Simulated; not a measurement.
# O5CuGaBa2, r2SCAN: a self-consistent calculation at fixed positions

Program: an electronic-structure code (development build), plane waves with its own PAW datasets. The cell is a known structure type with other elements put in, at an estimated volume. It was generated, and needn't be a real material.

## Input

Lengths are in Å, energies in eV and positions fractional. Keys for the starting density, mixing and convergence are left out.

```yaml
crystal:
  lattice:
    - [3.750738, 0.0, 0.0]
    - [0.0, 3.750738, 0.0]
    - [0.0, 0.0, 9.294037]
  atoms:
    - { symbol: O, position: [0.5, 0.5, 0.0] }
    - { symbol: Cu, position: [0.0, 0.0, 0.5] }
    - { symbol: O, position: [0.5, 0.0, 0.5] }
    - { symbol: O, position: [0.0, 0.5, 0.5] }
    - { symbol: Ga, position: [0.0, 0.0, 0.0] }
    - { symbol: O, position: [0.0, 0.0, 0.3] }
    - { symbol: O, position: [0.0, 0.0, 0.7] }
    - { symbol: Ba, position: [0.5, 0.5, 0.308] }
    - { symbol: Ba, position: [0.5, 0.5, 0.692] }
kpoints:
  mp_grid: { grid: [5, 5, 2], shift: [0.0, 0.0, 0.0] }
magnetization:
  spin_polarized: false
scf:
  occupations: { method: cold, width: 0.0211 }
  lower_state_search: "off"
hamiltonian:
  pseudopotentials: { kind: paw }
  xc: r2scan
basis:
  ecutwfc: 500
```

## Result

- Free energy: -25192.8428 eV per cell, -2799.2048 eV per atom (its zero depends on the PAW datasets)
- Energy extrapolated to zero smearing: -25192.8428 eV per cell
- Valence electrons: 82
- k-points at the start of the run: 12
- Spin: not polarised

Electrons near each atom are the smooth valence density's integral over a sphere (radii in Å: O 0.95, Cu 1.40, Ga 1.40, Ba 1.40). The spheres may overlap, only waves up to 11 Å⁻¹ are summed, and the values aren't ionic charges.

| Atom | Electrons |
|---|---|
| O 1 | 5.42 |
| Cu 2 | 20.33 |
| O 3 | 5.75 |
| O 4 | 5.75 |
| Ga 5 | 11.38 |
| O 6 | 5.66 |
| O 7 | 5.66 |
| Ba 8 | 7.54 |
| Ba 9 | 7.54 |

Long-wave Fourier components of the smooth valence density, as its integral over the cell times exp(-iG·r), in electrons:

| h k l | d, Å | Re | Im |
|---|---|---|---|
| 0 0 1 | 9.294 | -21.8 | 0.00 |
| 0 0 2 | 4.647 | 25.5 | 0.00 |
| 0 1 0 | 3.751 | 20.7 | 0.00 |
| 1 0 0 | 3.751 | 20.7 | 0.00 |
| 0 1 1 | 3.478 | -10.3 | 0.00 |
| 0 1 -1 | 3.478 | -10.3 | 0.00 |
| 1 0 1 | 3.478 | -10.3 | 0.00 |
| 1 0 -1 | 3.478 | -10.3 | 0.00 |
| 0 0 3 | 3.098 | 4.21 | 0.00 |
| 0 1 2 | 2.919 | 16.3 | 0.00 |
| 0 1 -2 | 2.919 | 16.3 | 0.00 |
| 1 0 2 | 2.919 | 16.3 | 0.00 |
| 1 0 -2 | 2.919 | 16.3 | 0.00 |
| 1 1 0 | 2.652 | 31.3 | 0.00 |

This state isn't known to be the ground state.
